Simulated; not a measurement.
# Au6In6AsTe, r2SCAN: a self-consistent calculation at fixed positions

Program: an electronic-structure code (development build), plane waves with its own PAW datasets. The cell is a crystal's, with a point defect. It was generated, and needn't be a real material.

## Input

Lengths are in Å, energies in eV and positions fractional. Keys for the starting density, mixing and convergence are left out.

```yaml
crystal:
  lattice:
    - [4.325807, -0.000448, -0.008469]
    - [-0.000737, 7.528805, 0.20305]
    - [-0.016843, 0.245782, 8.857666]
  atoms:
    - { symbol: Au, position: [0.253555, 0.230648, 0.094757] }
    - { symbol: Au, position: [0.728601, 0.705777, 0.923493] }
    - { symbol: Au, position: [0.204909, 0.50188, 0.620092] }
    - { symbol: Au, position: [0.21005, 0.939753, 0.591927] }
    - { symbol: Au, position: [0.807563, 0.396334, 0.454337] }
    - { symbol: Au, position: [0.777337, 0.048025, 0.398655] }
    - { symbol: In, position: [0.228926, 0.259171, 0.364552] }
    - { symbol: In, position: [0.726139, 0.741924, 0.59987] }
    - { symbol: In, position: [0.35354, 0.529621, 0.905742] }
    - { symbol: In, position: [0.301875, 0.901617, 0.861634] }
    - { symbol: In, position: [0.797973, 0.43206, 0.143255] }
    - { symbol: In, position: [0.701697, 0.057727, 0.100252] }
    - { symbol: As, position: [0.341404, 0.786429, 0.242996] }
    - { symbol: Te, position: [0.683906, 0.298542, 0.739596] }
kpoints:
  mp_grid: { grid: [4, 3, 2], shift: [0.5, 0.0, 0.0] }
magnetization:
  spin_polarized: false
scf:
  occupations: { method: fermi_dirac, width: 0.0135 }
  lower_state_search: "off"
hamiltonian:
  pseudopotentials: { kind: paw }
  xc: r2scan
basis:
  ecutwfc: 500
```

## Result

- Free energy: -124502.2493 eV per cell, -8893.0178 eV per atom (its zero depends on the PAW datasets)
- Energy extrapolated to zero smearing: -124502.2464 eV per cell
- Valence electrons: 223
- k-points at the start of the run: 12
- Spin: not polarised

Electrons near each atom are the smooth valence density's integral over a sphere (radii in Å: Au 1.40, In 1.40, As 1.40, Te 1.40). The spheres may overlap, only waves up to 11 Å⁻¹ are summed, and the values aren't ionic charges.

| Atom | Electrons |
|---|---|
| Au 1 | 18.37 |
| Au 2 | 18.49 |
| Au 3 | 18.16 |
| Au 4 | 18.12 |
| Au 5 | 18.40 |
| Au 6 | 18.08 |
| In 7 | 12.09 |
| In 8 | 11.60 |
| In 9 | 12.27 |
| In 10 | 11.79 |
| In 11 | 11.67 |
| In 12 | 11.80 |
| As 13 | 13.69 |
| Te 14 | 14.21 |

Long-wave Fourier components of the smooth valence density, as its integral over the cell times exp(-iG·r), in electrons:

| h k l | d, Å | Re | Im |
|---|---|---|---|
| 0 0 1 | 8.848 | -11.9 | 2.59 |
| 0 1 0 | 7.520 | -5.20 | -9.90 |
| 0 1 1 | 5.891 | -29.6 | -7.75 |
| 0 1 -1 | 5.582 | 22.9 | 24.2 |
| 0 0 2 | 4.424 | 18.4 | -10.2 |
| 1 0 0 | 4.326 | -7.22 | 2.18 |
| 0 1 2 | 3.908 | -8.98 | 2.53 |
| 1 0 -1 | 3.892 | -26.1 | 1.46 |
| 1 0 1 | 3.880 | -16.4 | -8.07 |
| 0 2 0 | 3.760 | 0.45 | 21.5 |
| 1 -1 0 | 3.750 | -8.08 | 4.17 |
| 1 1 0 | 3.750 | 0.50 | -17.7 |
| 0 1 -2 | 3.725 | 4.56 | -3.68 |
| 0 2 1 | 3.531 | -27.7 | -10.6 |

This state isn't known to be the ground state.
